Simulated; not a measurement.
# OsIr, a composed functional: a self-consistent calculation at fixed positions

Program: an electronic-structure code (development build), plane waves with its own PAW datasets. The system is an isolated atom, molecule or cluster in a periodic box.

## Input

Lengths are in Å, energies in eV and positions fractional. Keys for the starting density, mixing and convergence are left out.

```yaml
crystal:
  lattice:
    - [11.215795, 0.0, 0.0]
    - [0.0, 12.209761, 0.0]
    - [0.0, 0.0, 15.211918]
  atoms:
    - { symbol: Os, position: [0.512132133, 0.540560229, 0.368529336], spin: 4.0 }
    - { symbol: Ir, position: [0.487867867, 0.459439771, 0.631470664], spin: 3.0 }
kpoints:
  mp_grid: { grid: [1, 1, 1], shift: [0.0, 0.0, 0.0] }
magnetization:
  spin_polarized: true
scf:
  occupations: { method: gaussian, width: 0.1511 }
hamiltonian:
  pseudopotentials: { kind: paw }
  xc: { exchange: { pbe: 0.35, rpbe: 0.65 }, correlation: pbe }
basis:
  ecutwfc: 420
```

## Result

- Free energy: -23322.8796 eV per cell, -11661.4398 eV per atom (its zero depends on the PAW datasets)
- Energy extrapolated to zero smearing: -23322.8303 eV per cell
- Valence electrons: 33
- k-points at the start of the run: 1
- Spin: collinear
- Total spin moment of the cell: about 7.0 μB

Electrons near each atom are the smooth valence density's integral over a sphere (radii in Å: Os 1.40, Ir 1.40). The spheres may overlap, only waves up to 11 Å⁻¹ are summed, and the values aren't ionic charges. The spin moments are the program's own, from other spheres that don't overlap.

| Atom | Electrons | Spin moment, μB |
|---|---|---|
| Os 1 | 14.03 | 3.94 |
| Ir 2 | 15.25 | 2.77 |

Long-wave Fourier components of the smooth valence density, as its integral over the cell times exp(-iG·r), in electrons:

| h k l | d, Å | Re | Im |
|---|---|---|---|
| 0 0 1 | 15.212 | -21.8 | 0.80 |
| 0 1 0 | 12.210 | -30.7 | -0.28 |
| 1 0 0 | 11.216 | -31.4 | -0.08 |
| 0 1 1 | 9.522 | 26.0 | -0.60 |
| 0 1 -1 | 9.522 | 14.6 | 0.96 |
| 1 0 1 | 9.027 | 22.5 | -0.75 |
| 1 0 -1 | 9.027 | 19.1 | 0.86 |
| 1 1 0 | 8.260 | 28.6 | 0.36 |
| 1 -1 0 | 8.260 | 29.8 | -0.20 |
| 0 0 2 | 7.606 | -2.34 | -1.06 |
| 1 1 1 | 7.259 | -26.0 | 0.53 |
| 1 1 -1 | 7.259 | -11.9 | -1.00 |
| 1 -1 1 | 7.259 | -15.9 | 0.93 |
| 1 -1 -1 | 7.259 | -23.6 | -0.67 |

This state isn't known to be the ground state.
